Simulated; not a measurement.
# RuTi, a composed functional: a self-consistent calculation at fixed positions

Program: an electronic-structure code (development build), plane waves with its own PAW datasets. The cell is a known structure type with other elements put in, at an estimated volume. It was generated, and needn't be a real material.

## Input

Lengths are in Å, energies in eV and positions fractional. Keys for the starting density, mixing and convergence are left out.

```yaml
crystal:
  lattice:
    - [2.97178, 0.0, 0.0]
    - [0.0, 2.97178, 0.0]
    - [0.0, 0.0, 2.97178]
  atoms:
    - { symbol: Ru, position: [0.5, 0.5, 0.5] }
    - { symbol: Ti, position: [0.0, 0.0, 0.0] }
kpoints:
  mp_grid: { grid: [4, 4, 4], shift: [0, 0, 0] }
magnetization:
  spin_polarized: false
scf:
  occupations: { method: cold, width: 0.2174 }
hamiltonian:
  pseudopotentials: { kind: paw }
  xc: { exchange: pbesol, correlation: pbesol, exx: { coeff: 0.267 } }
basis:
  ecutwfc: 420
```

## Result

The hybrid ran on the mesh above. Its free energy and density were then corrected to a 6×6×6 mesh, by adding the change that a PBEsol run showed between the two meshes.

- Free energy: -8319.7546 eV per cell, -4159.8773 eV per atom (its zero depends on the PAW datasets)
- Valence electrons: 28
- k-points at the start of the run: 10
- Spin: not polarised

Electrons near each atom are the smooth valence density's integral over a sphere (radii in Å: Ru 1.40, Ti 1.40). The spheres may overlap, only waves up to 11 Å⁻¹ are summed, and the values aren't ionic charges.

| Atom | Electrons |
|---|---|
| Ru 1 | 15.60 |
| Ti 2 | 11.49 |

Long-wave Fourier components of the smooth valence density, as its integral over the cell times exp(-iG·r), in electrons:

| h k l | d, Å | Re | Im |
|---|---|---|---|
| 0 0 1 | 2.972 | -2.39 | 0.00 |
| 0 1 0 | 2.972 | -2.39 | 0.00 |
| 1 0 0 | 2.972 | -2.39 | 0.00 |
| 0 1 1 | 2.101 | 11.2 | 0.00 |
| 0 1 -1 | 2.101 | 11.2 | 0.00 |
| 1 0 1 | 2.101 | 11.2 | 0.00 |
| 1 0 -1 | 2.101 | 11.2 | 0.00 |
| 1 1 0 | 2.101 | 11.2 | 0.00 |
| 1 -1 0 | 2.101 | 11.2 | 0.00 |
| 1 1 1 | 1.716 | -0.45 | 0.00 |
| 1 1 -1 | 1.716 | -0.45 | 0.00 |
| 1 -1 1 | 1.716 | -0.45 | 0.00 |
| 1 -1 -1 | 1.716 | -0.45 | 0.00 |
| 0 0 2 | 1.486 | 5.82 | 0.00 |

This state isn't known to be the ground state.
